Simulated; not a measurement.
# MgCl2, PBE: a self-consistent calculation at fixed positions

Program: an electronic-structure code (development build), plane waves with its own PAW datasets. The cell is a known structure type with other elements put in, then strained and with its atoms displaced. It was generated, and needn't be a real material.

## Input

Lengths are in Å, energies in eV and positions fractional. Keys for the starting density, mixing and convergence are left out.

```yaml
crystal:
  lattice:
    - [3.608957, 0.021776, -0.012647]
    - [-1.78562, 3.10949, -0.001589]
    - [-0.02078, -0.015012, 5.865434]
  atoms:
    - { symbol: Mg, position: [0.023685, 0.045937, 0.999393] }
    - { symbol: Cl, position: [0.336135, 0.694191, 0.25075] }
    - { symbol: Cl, position: [0.66065, 0.278069, 0.760403] }
kpoints:
  mp_grid: { grid: [6, 6, 3], shift: [0.0, 0.0, 0.5] }
magnetization:
  spin_polarized: false
scf:
  occupations: { method: fermi_dirac }
  lower_state_search: "off"
hamiltonian:
  pseudopotentials: { kind: paw }
  xc: pbe
basis:
  ecutwfc: 420
```

## Result

- Free energy: -4088.2250 eV per cell, -1362.7417 eV per atom (its zero depends on the PAW datasets)
- Energy extrapolated to zero smearing: -4088.2250 eV per cell
- Valence electrons: 24
- k-points at the start of the run: 56
- Spin: not polarised

Electrons near each atom are the smooth valence density's integral over a sphere (radii in Å: Mg 1.40, Cl 1.28). The spheres may overlap, only waves up to 11 Å⁻¹ are summed, and the values aren't ionic charges.

| Atom | Electrons |
|---|---|
| Mg 1 | 9.04 |
| Cl 2 | 6.26 |
| Cl 3 | 6.28 |

Long-wave Fourier components of the smooth valence density, as its integral over the cell times exp(-iG·r), in electrons:

| h k l | d, Å | Re | Im |
|---|---|---|---|
| 0 0 1 | 5.865 | 9.08 | 0.01 |
| 1 0 0 | 3.140 | 3.16 | -1.11 |
| 0 1 0 | 3.120 | 4.94 | -2.23 |
| 1 -1 0 | 3.108 | 1.97 | 1.40 |
| 0 0 2 | 2.933 | 0.23 | 0.54 |
| 1 0 -1 | 2.779 | 11.9 | -0.80 |
| 0 1 -1 | 2.760 | 0.51 | -2.75 |
| 1 0 1 | 2.759 | 1.29 | -0.86 |
| 1 -1 -1 | 2.750 | 2.05 | 1.15 |
| 0 1 1 | 2.749 | 12.4 | -1.61 |
| 1 -1 1 | 2.742 | 10.9 | 0.49 |
| 1 0 -2 | 2.153 | 8.10 | -0.78 |
| 0 1 -2 | 2.142 | 6.27 | -1.69 |
| 1 -1 -2 | 2.137 | 8.07 | 0.79 |

This state isn't known to be the ground state.
